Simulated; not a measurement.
# Ge4Lu2, PBE with spin-orbit coupling: a self-consistent calculation at fixed positions

Program: an electronic-structure code (development build), plane waves with its own PAW datasets. The cell is a known structure type with other elements put in, at an estimated volume. It was generated, and needn't be a real material.

## Input

Lengths are in Å, energies in eV and positions fractional. Keys for the starting density, mixing and convergence are left out.

```yaml
crystal:
  lattice:
    - [0.0, 4.034899, 0.0]
    - [4.034899, 0.0, 0.0]
    - [2.01745, 2.01745, -6.977416]
  atoms:
    - { symbol: Ge, position: [0.417, 0.417, 0.166] }
    - { symbol: Ge, position: [0.167, 0.667, 0.666] }
    - { symbol: Ge, position: [0.333, 0.833, 0.334] }
    - { symbol: Ge, position: [0.583, 0.583, 0.834] }
    - { symbol: Lu, position: [0.0, 0.0, 0.0] }
    - { symbol: Lu, position: [0.75, 0.25, 0.5] }
kpoints:
  mp_grid: { grid: [5, 5, 3], shift: [0.5, 0.5, 0.5] }
magnetization:
  noncollinear: true
  spin_orbit: true
scf:
  occupations: { method: fermi_dirac, width: 0.1104 }
hamiltonian:
  pseudopotentials: { kind: paw_fr }
  xc: pbe
basis:
  ecutwfc: 420
```

## Result

- Free energy: -46680.3335 eV per cell, -7780.0556 eV per atom (its zero depends on the PAW datasets)
- Energy extrapolated to zero smearing: -46680.2782 eV per cell
- Valence electrons: 106
- k-points at the start of the run: 24
- Spin: spinor wavefunctions, with every site's spin moment under 0.01 μB

Electrons near each atom are the smooth valence density's integral over a sphere (radii in Å: Ge 1.40, Lu 1.40). The spheres may overlap, only waves up to 11 Å⁻¹ are summed, and the values aren't ionic charges.

| Atom | Electrons |
|---|---|
| Ge 1 | 13.36 |
| Ge 2 | 13.36 |
| Ge 3 | 13.36 |
| Ge 4 | 13.36 |
| Lu 5 | 22.89 |
| Lu 6 | 22.89 |

Long-wave Fourier components of the smooth valence density, as the integral over the cell of the density times exp(-iG·r), in electrons:

| h k l | d, Å | Re | Im |
|---|---|---|---|
| 0 1 0 | 3.876 | 0.43 | -0.43 |
| 1 0 0 | 3.876 | 0.43 | 0.43 |
| 0 1 1 | 3.876 | 0.43 | 0.43 |
| 1 0 1 | 3.876 | 0.43 | -0.43 |
| 0 0 2 | 3.489 | 16.5 | 0.00 |
| 0 1 -1 | 3.048 | 17.1 | 17.1 |
| 1 0 -1 | 3.048 | 17.1 | -17.1 |
| 0 1 2 | 3.048 | 17.1 | -17.1 |
| 1 0 2 | 3.048 | 17.1 | 17.1 |
| 1 1 0 | 2.641 | 49.6 | 0.00 |
| 1 1 2 | 2.641 | 49.6 | 0.00 |
| 1 -1 1 | 2.641 | 49.6 | 0.00 |
| 1 -1 -1 | 2.641 | 49.6 | 0.00 |
| 0 1 3 | 2.295 | 28.2 | 28.2 |

This state isn't known to be the ground state.
